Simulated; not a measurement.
# Ba2Fe4O8, a composed functional +U: a self-consistent calculation at fixed positions

Program: an electronic-structure code (development build), plane waves with its own PAW datasets. The cell is a known structure type with other elements put in, at an estimated volume. It was generated, and needn't be a real material.

## Input

Lengths are in Å, energies in eV and positions fractional. Keys for the starting density, mixing and convergence are left out.

```yaml
crystal:
  lattice:
    - [5.19108539, 0.0, 0.0]
    - [-2.5955432, 4.49561507, 0.0]
    - [0.0, 0.0, 8.72169991]
  atoms:
    - { symbol: Ba, position: [0.0, 0.0, 0.25] }
    - { symbol: Ba, position: [0.0, 0.0, 0.75] }
    - { symbol: Fe, position: [0.33333, 0.66667, 0.046], spin: 2.8 }
    - { symbol: Fe, position: [0.66667, 0.33333, 0.546], spin: 2.8 }
    - { symbol: Fe, position: [0.33333, 0.66667, 0.454], spin: 2.8 }
    - { symbol: Fe, position: [0.66667, 0.33333, 0.954], spin: 2.8 }
    - { symbol: O, position: [0.33333, 0.66667, 0.25] }
    - { symbol: O, position: [0.66667, 0.33333, 0.75] }
    - { symbol: O, position: [0.647, 0.0, 0.0] }
    - { symbol: O, position: [0.647, 0.647, 0.5] }
    - { symbol: O, position: [0.0, 0.647, 0.0] }
    - { symbol: O, position: [0.353, 0.0, 0.5] }
    - { symbol: O, position: [0.353, 0.353, 0.0] }
    - { symbol: O, position: [0.0, 0.353, 0.5] }
  symmetry: { detect: false, time_reversal: true }
kpoints:
  mp_grid: { grid: [4, 4, 2], shift: [0.0, 0.0, 0.5] }
magnetization:
  spin_polarized: true
scf:
  occupations: { method: fermi_dirac }
hamiltonian:
  pseudopotentials: { kind: paw }
  xc:
    exchange: { pbe: { weight: 1.0, kappa: 0.516, mu: 0.2601 } }
    correlation: { pbe: 1.0 }
  hubbard:
    projectors: all-electron-ortho-atomic
    sites: [{ species: Fe, l: d, u_eff: 2.31 }]
basis:
  ecutwfc: 420
```

## Result

- Free energy: -34449.7064 eV per cell, -2460.6933 eV per atom (its zero depends on the PAW datasets)
- Energy extrapolated to zero smearing: -34449.7064 eV per cell
- Valence electrons: 132
- k-points at the start of the run: 16
- Spin: collinear
- Total spin moment of the cell: about 0.0 μB

Electrons near each atom are the smooth valence density's integral over a sphere (radii in Å: Ba 1.40, Fe 1.40, O 0.95). The spheres may overlap, only waves up to 11 Å⁻¹ are summed, and the values aren't ionic charges. The spin moments are the program's own, from other spheres that don't overlap.

| Atom | Electrons | Spin moment, μB |
|---|---|---|
| Ba 1 | 7.33 | 0.00 |
| Ba 2 | 7.33 | 0.00 |
| Fe 3 | 17.76 | -3.09 |
| Fe 4 | 17.76 | -3.09 |
| Fe 5 | 17.76 | 3.09 |
| Fe 6 | 17.76 | 3.09 |
| O 7 | 5.79 | 0.00 |
| O 8 | 5.79 | 0.00 |
| O 9 | 5.85 | 0.00 |
| O 10 | 5.85 | 0.00 |
| O 11 | 5.85 | 0.00 |
| O 12 | 5.85 | 0.00 |
| O 13 | 5.85 | 0.00 |
| O 14 | 5.85 | 0.00 |

Long-wave Fourier components of the smooth valence density, as its integral over the cell times exp(-iG·r), in electrons:

| h k l | d, Å | Re | Im |
|---|---|---|---|
| 0 1 0 | 4.496 | -22.4 | 0.00 |
| 1 -1 0 | 4.496 | -22.4 | 0.00 |
| 1 0 0 | 4.496 | -22.4 | 0.00 |
| 0 0 2 | 4.361 | 54.3 | 0.00 |
| 0 1 1 | 3.996 | 21.8 | 0.00 |
| 0 1 -1 | 3.996 | -21.8 | 0.00 |
| 1 -1 1 | 3.996 | 21.8 | 0.00 |
| 1 -1 -1 | 3.996 | -21.8 | 0.00 |
| 1 0 1 | 3.996 | -21.8 | 0.00 |
| 1 0 -1 | 3.996 | 21.8 | 0.00 |
| 0 1 2 | 3.130 | -23.9 | 0.00 |
| 0 1 -2 | 3.130 | -23.9 | 0.00 |
| 1 -1 2 | 3.130 | -23.9 | 0.00 |
| 1 -1 -2 | 3.130 | -23.9 | 0.00 |

This state isn't known to be the ground state.
